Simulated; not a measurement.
# Cl6Cs2, a composed functional: a self-consistent calculation at fixed positions

Program: an electronic-structure code (development build), plane waves with its own PAW datasets. The cell is a known structure type with other elements put in, at an estimated volume. It was generated, and needn't be a real material.

## Input

Lengths are in Å, energies in eV and positions fractional. Keys for the starting density, mixing and convergence are left out.

```yaml
crystal:
  lattice:
    - [3.970952, 6.877888, 0.0]
    - [-3.970952, 6.877888, 0.0]
    - [0.0, 0.0, 4.425932]
  atoms:
    - { symbol: Cl, position: [0.2971, 0.0858, 0.25] }
    - { symbol: Cl, position: [0.9142, 0.3829, 0.75] }
    - { symbol: Cl, position: [0.6171, 0.2971, 0.25] }
    - { symbol: Cl, position: [0.7029, 0.9142, 0.75] }
    - { symbol: Cl, position: [0.0858, 0.6171, 0.25] }
    - { symbol: Cl, position: [0.3829, 0.7029, 0.75] }
    - { symbol: Cs, position: [0.6667, 0.6666, 0.25] }
    - { symbol: Cs, position: [0.3334, 0.3333, 0.75] }
kpoints:
  mp_grid: { grid: [3, 3, 4], shift: [0.0, 0.0, 0.5] }
magnetization:
  spin_polarized: false
scf:
  occupations: { method: fermi_dirac }
  lower_state_search: "off"
hamiltonian:
  pseudopotentials: { kind: paw }
  xc: { exchange: r2scan, correlation: pbesol }
basis:
  ecutwfc: 500
```

## Result

- Free energy: -17914.3474 eV per cell, -2239.2934 eV per atom (its zero depends on the PAW datasets)
- Energy extrapolated to zero smearing: -17914.0976 eV per cell
- Valence electrons: 60
- k-points at the start of the run: 10
- Spin: not polarised

Electrons near each atom are the smooth valence density's integral over a sphere (radii in Å: Cl 1.28, Cs 1.40). The spheres may overlap, only waves up to 11 Å⁻¹ are summed, and the values aren't ionic charges.

| Atom | Electrons |
|---|---|
| Cl 1 | 6.04 |
| Cl 2 | 6.04 |
| Cl 3 | 6.04 |
| Cl 4 | 6.04 |
| Cl 5 | 6.04 |
| Cl 6 | 6.04 |
| Cs 7 | 6.73 |
| Cs 8 | 6.73 |

Long-wave Fourier components of the smooth valence density, as its integral over the cell times exp(-iG·r), in electrons:

| h k l | d, Å | Re | Im |
|---|---|---|---|
| 0 1 0 | 6.878 | -9.14 | 0.00 |
| 1 0 0 | 6.878 | -9.14 | 0.00 |
| 1 1 0 | 6.878 | -9.14 | 0.00 |
| 1 -1 0 | 3.971 | -1.65 | -0.01 |
| 1 2 0 | 3.971 | -1.65 | 0.00 |
| 2 1 0 | 3.971 | -1.65 | 0.00 |
| 0 1 1 | 3.722 | 0.25 | 0.00 |
| 0 1 -1 | 3.722 | -0.25 | 0.00 |
| 1 0 1 | 3.722 | 0.25 | 0.00 |
| 1 0 -1 | 3.722 | -0.25 | 0.00 |
| 1 1 1 | 3.722 | -0.25 | 0.00 |
| 1 1 -1 | 3.722 | 0.25 | 0.00 |
| 0 2 0 | 3.439 | -5.81 | 0.00 |
| 2 0 0 | 3.439 | -5.81 | 0.00 |

This state isn't known to be the ground state.
